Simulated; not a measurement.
# Se4HgIn2, r2SCAN: a self-consistent calculation at fixed positions

Program: an electronic-structure code (development build), plane waves with its own PAW datasets. The cell is strained, with displaced atoms. It was generated, and needn't be a real material.

## Input

Lengths are in Å, energies in eV and positions fractional. Keys for the starting density, mixing and convergence are left out.

```yaml
crystal:
  lattice:
    - [-0.066553, 5.727888, -0.230671]
    - [6.000628, -0.066553, -0.106919]
    - [3.076479, 3.066781, -5.842877]
  atoms:
    - { symbol: Se, position: [0.365954, 0.40359, 0.730598] }
    - { symbol: Se, position: [0.580546, 0.087274, 0.273366] }
    - { symbol: Se, position: [0.903073, 0.873698, 0.726382] }
    - { symbol: Se, position: [0.137625, 0.638373, 0.263591] }
    - { symbol: Hg, position: [0.993119, 0.989144, 0.015974] }
    - { symbol: In, position: [0.760159, 0.251834, 0.496466] }
    - { symbol: In, position: [0.508432, 0.499568, 0.990547] }
kpoints:
  mp_grid: { grid: [4, 4, 3], shift: [0.5, 0.0, 0.0] }
magnetization:
  spin_polarized: false
scf:
  occupations: { method: fermi_dirac }
  lower_state_search: "off"
hamiltonian:
  pseudopotentials: { kind: paw }
  xc: r2scan
basis:
  ecutwfc: 500
```

## Result

- Free energy: -46967.6063 eV per cell, -6709.6580 eV per atom (its zero depends on the PAW datasets)
- Energy extrapolated to zero smearing: -46967.6062 eV per cell
- Valence electrons: 110
- k-points at the start of the run: 24
- Spin: not polarised

Electrons near each atom are the smooth valence density's integral over a sphere (radii in Å: Se 1.40, Hg 1.40, In 1.40). The spheres may overlap, only waves up to 11 Å⁻¹ are summed, and the values aren't ionic charges.

| Atom | Electrons |
|---|---|
| Se 1 | 15.10 |
| Se 2 | 15.05 |
| Se 3 | 15.12 |
| Se 4 | 15.14 |
| Hg 5 | 18.72 |
| In 6 | 11.50 |
| In 7 | 11.51 |

Long-wave Fourier components of the smooth valence density, as the integral over the cell of the density times exp(-iG·r), in electrons:

| h k l | d, Å | Re | Im |
|---|---|---|---|
| 0 0 1 | 5.657 | 10.0 | -1.36 |
| 0 1 1 | 5.385 | 6.77 | 4.42 |
| 1 0 1 | 5.277 | 4.94 | -6.30 |
| 0 1 0 | 5.215 | 7.43 | -3.89 |
| 1 0 0 | 4.938 | 5.96 | 5.25 |
| 1 -1 0 | 4.189 | 14.8 | -0.37 |
| 1 1 1 | 4.085 | 13.9 | 2.48 |
| 1 1 2 | 3.454 | 32.3 | -47.3 |
| 1 -1 1 | 3.421 | 28.8 | 44.5 |
| 1 -1 -1 | 3.314 | 30.4 | -45.9 |
| 1 0 2 | 3.274 | 5.74 | 8.09 |
| 0 1 2 | 3.249 | 5.95 | -13.5 |
| 1 1 0 | 3.186 | 28.4 | 43.9 |
| 0 1 -1 | 3.138 | 3.28 | 13.6 |

This state isn't known to be the ground state.
